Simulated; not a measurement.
# Co2Rh2K2, a composed functional: a self-consistent calculation at fixed positions

Program: an electronic-structure code (development build), plane waves with its own PAW datasets. The cell is a known structure type with other elements put in, then strained and with its atoms displaced. It was generated, and needn't be a real material.

## Input

Lengths are in Å, energies in eV and positions fractional. Keys for the starting density, mixing and convergence are left out.

```yaml
crystal:
  lattice:
    - [4.022172, -0.066462, 0.009634]
    - [-0.066462, 3.84406, 0.004625]
    - [0.016649, 0.007994, 7.048867]
  atoms:
    - { symbol: Co, position: [0.996248, 0.99838, 0.998585] }
    - { symbol: Co, position: [0.491292, 0.48722, 0.994297] }
    - { symbol: Rh, position: [0.995772, 0.495068, 0.741991] }
    - { symbol: Rh, position: [0.501385, 0.99463, 0.243522] }
    - { symbol: K, position: [0.014669, 0.504573, 0.352654] }
    - { symbol: K, position: [0.491965, 0.98362, 0.64695] }
kpoints:
  mp_grid: { grid: [5, 5, 3], shift: [0.0, 0.5, 0.0] }
magnetization:
  spin_polarized: false
scf:
  occupations: { method: methfessel_paxton, width: 0.0122 }
  lower_state_search: "off"
hamiltonian:
  pseudopotentials: { kind: paw }
  xc:
    exchange: { pbe: { weight: 1.0, kappa: 0.497, mu: 0.214 } }
    correlation: lda
basis:
  ecutwfc: 420
```

## Result

- Free energy: -26277.2201 eV per cell, -4379.5367 eV per atom (its zero depends on the PAW datasets)
- Energy extrapolated to zero smearing: -26277.2200 eV per cell
- Valence electrons: 86
- k-points at the start of the run: 38
- Spin: not polarised

Electrons near each atom are the smooth valence density's integral over a sphere (radii in Å: Co 1.39, Rh 1.40, K 1.40). The spheres may overlap, only waves up to 11 Å⁻¹ are summed, and the values aren't ionic charges.

| Atom | Electrons |
|---|---|
| Co 1 | 16.37 |
| Co 2 | 16.38 |
| Rh 3 | 16.25 |
| Rh 4 | 16.25 |
| K 5 | 8.13 |
| K 6 | 8.13 |

Long-wave Fourier components of the smooth valence density, as its integral over the cell times exp(-iG·r), in electrons:

| h k l | d, Å | Re | Im |
|---|---|---|---|
| 0 0 1 | 7.049 | 22.4 | 0.71 |
| 1 0 0 | 4.020 | 0.00 | -0.87 |
| 0 1 0 | 3.842 | 0.01 | -0.16 |
| 0 0 2 | 3.524 | -0.40 | -1.02 |
| 1 0 1 | 3.499 | -1.43 | 14.7 |
| 1 0 -1 | 3.485 | -0.67 | -14.6 |
| 0 1 1 | 3.377 | 1.59 | -16.4 |
| 0 1 -1 | 3.370 | 0.65 | 13.7 |
| 1 -1 0 | 2.826 | -5.62 | 0.89 |
| 1 1 0 | 2.732 | -5.16 | 1.05 |
| 1 0 2 | 2.657 | 0.27 | 7.30 |
| 1 0 -2 | 2.644 | -0.21 | -8.31 |
| 1 -1 1 | 2.624 | 29.2 | 0.08 |
| 1 -1 -1 | 2.622 | 28.4 | -0.95 |

This state isn't known to be the ground state.
